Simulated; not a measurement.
# KF6RhRb2, a composed functional: a self-consistent calculation at fixed positions

Program: an electronic-structure code (development build), plane waves with its own PAW datasets. The cell is disordered. It was generated, and needn't be a real material.

## Input

Lengths are in Å, energies in eV and positions fractional. Keys for the starting density, mixing and convergence are left out.

```yaml
crystal:
  lattice:
    - [5.235779, -0.018011, 1.407287]
    - [-0.096489, 6.453859, 0.084281]
    - [0.925417, -1.257069, 5.688359]
  atoms:
    - { symbol: K, position: [0.657685, 0.496064, 0.200652] }
    - { symbol: F, position: [0.949602, 0.864093, 0.496022] }
    - { symbol: F, position: [0.498282, 0.281172, 0.570217] }
    - { symbol: F, position: [0.5501, 0.093639, 0.724082] }
    - { symbol: F, position: [0.683301, 0.104988, 0.940734] }
    - { symbol: F, position: [0.175551, 0.124176, 0.883766] }
    - { symbol: F, position: [0.368779, 0.215356, 0.039216] }
    - { symbol: Rh, position: [0.541999, 0.983027, 0.292118] }
    - { symbol: Rb, position: [0.341259, 0.728406, 0.869255] }
    - { symbol: Rb, position: [0.010707, 0.305428, 0.527889] }
kpoints:
  mp_grid: { grid: [4, 3, 4], shift: [0.5, 0.5, 0.5] }
magnetization:
  spin_polarized: false
scf:
  occupations: { method: cold, width: 0.0849 }
  lower_state_search: "off"
hamiltonian:
  pseudopotentials: { kind: paw }
  xc: { exchange: r2scan, correlation: pbe }
basis:
  ecutwfc: 500
```

## Result

- Free energy: -19357.5523 eV per cell, -1935.7552 eV per atom (its zero depends on the PAW datasets)
- Energy extrapolated to zero smearing: -19357.5494 eV per cell
- Valence electrons: 86
- k-points at the start of the run: 24
- Spin: not polarised

Electrons near each atom are the smooth valence density's integral over a sphere (radii in Å: K 1.40, F 0.96, Rh 1.40, Rb 1.40). The spheres may overlap, only waves up to 11 Å⁻¹ are summed, and the values aren't ionic charges.

| Atom | Electrons |
|---|---|
| K 1 | 7.85 |
| F 2 | 6.65 |
| F 3 | 6.75 |
| F 4 | 6.72 |
| F 5 | 6.68 |
| F 6 | 6.66 |
| F 7 | 6.74 |
| Rh 8 | 15.82 |
| Rb 9 | 7.47 |
| Rb 10 | 7.50 |

Long-wave Fourier components of the smooth valence density, as its integral over the cell times exp(-iG·r), in electrons:

| h k l | d, Å | Re | Im |
|---|---|---|---|
| 0 1 0 | 6.303 | 24.5 | -18.8 |
| 0 0 1 | 5.273 | -0.24 | -0.50 |
| 1 0 0 | 4.949 | -24.7 | 2.94 |
| 1 0 1 | 4.687 | 1.52 | 0.17 |
| 0 1 -1 | 4.556 | -5.68 | -3.51 |
| 1 1 0 | 4.043 | -12.2 | 9.29 |
| 1 -1 1 | 3.999 | -1.07 | 0.72 |
| 1 -1 0 | 3.758 | -9.03 | -6.57 |
| 0 1 1 | 3.674 | 8.22 | -1.60 |
| 1 1 1 | 3.562 | -3.14 | 2.32 |
| 0 2 0 | 3.152 | 0.87 | -5.97 |
| 1 0 -1 | 3.042 | -15.5 | -12.6 |
| 0 2 -1 | 3.005 | -11.1 | -5.11 |
| 1 1 -1 | 2.943 | 5.26 | -13.8 |

This state isn't known to be the ground state.
